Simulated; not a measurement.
# O7SrNb2LiYb, PBE: a self-consistent calculation at fixed positions

Program: an electronic-structure code (development build), plane waves with its own PAW datasets. The cell is a crystal's, with a point defect. It was generated, and needn't be a real material.

## Input

Lengths are in Å, energies in eV and positions fractional. Keys for the starting density, mixing and convergence are left out.

```yaml
crystal:
  lattice:
    - [-2.929117, 2.935322, 0.003539]
    - [2.929727, 0.01199, 9.397044]
    - [2.926889, 2.933097, 0.004611]
  atoms:
    - { symbol: O, position: [0.281683, 0.573259, 0.711501] }
    - { symbol: O, position: [0.709931, 0.424123, 0.301594] }
    - { symbol: Sr, position: [0.002149, 0.999194, 0.006301] }
    - { symbol: O, position: [0.500499, 0.999241, 0.490381] }
    - { symbol: Nb, position: [0.385337, 0.763941, 0.61766] }
    - { symbol: Nb, position: [0.615103, 0.235279, 0.390828] }
    - { symbol: Li, position: [0.264291, 0.502757, 0.250261] }
    - { symbol: Yb, position: [0.75233, 0.499022, 0.751381] }
    - { symbol: O, position: [0.1143, 0.215742, 0.397404] }
    - { symbol: O, position: [0.40199, 0.784641, 0.114234] }
    - { symbol: O, position: [0.903914, 0.783108, 0.604935] }
    - { symbol: O, position: [0.600985, 0.211037, 0.897456] }
kpoints:
  mp_grid: { grid: [5, 2, 5], shift: [0.0, 0.0, 0.0] }
magnetization:
  spin_polarized: false
scf:
  occupations: { method: gaussian, width: 0.0654 }
  lower_state_search: "off"
hamiltonian:
  pseudopotentials: { kind: paw }
  xc: pbe
basis:
  ecutwfc: 420
```

## Result

- Free energy: -30633.8330 eV per cell, -2552.8194 eV per atom (its zero depends on the PAW datasets)
- Energy extrapolated to zero smearing: -30633.8289 eV per cell
- Valence electrons: 105
- k-points at the start of the run: 26
- Spin: not polarised

Electrons near each atom are the smooth valence density's integral over a sphere (radii in Å: O 0.95, Sr 1.40, Nb 1.40, Li 1.40, Yb 1.40). The spheres may overlap, only waves up to 11 Å⁻¹ are summed, and the values aren't ionic charges.

| Atom | Electrons |
|---|---|
| O 1 | 5.91 |
| O 2 | 5.92 |
| Sr 3 | 7.95 |
| O 4 | 5.63 |
| Nb 5 | 11.99 |
| Nb 6 | 12.03 |
| Li 7 | 2.90 |
| Yb 8 | 22.46 |
| O 9 | 5.67 |
| O 10 | 5.67 |
| O 11 | 5.68 |
| O 12 | 5.68 |

Long-wave Fourier components of the smooth valence density, as its integral over the cell times exp(-iG·r), in electrons:

| h k l | d, Å | Re | Im |
|---|---|---|---|
| 0 1 0 | 9.396 | -13.7 | -0.06 |
| 0 2 0 | 4.698 | 2.62 | -0.04 |
| 1 0 0 | 4.051 | -14.5 | 16.4 |
| 0 1 1 | 4.048 | -13.0 | -17.3 |
| 1 -1 0 | 4.048 | -14.2 | -17.3 |
| 0 0 1 | 4.045 | -15.0 | 16.6 |
| 1 1 0 | 3.461 | 15.3 | -15.5 |
| 0 2 1 | 3.459 | 16.4 | 15.1 |
| 1 -2 0 | 3.455 | 16.6 | 16.0 |
| 0 1 -1 | 3.452 | 15.6 | 16.8 |
| 0 3 0 | 3.132 | -25.9 | -0.43 |
| 1 0 1 | 2.934 | -5.04 | 1.07 |
| 1 -1 -1 | 2.928 | -5.09 | 1.30 |
| 1 1 1 | 2.803 | 15.1 | -0.20 |

This state isn't known to be the ground state.
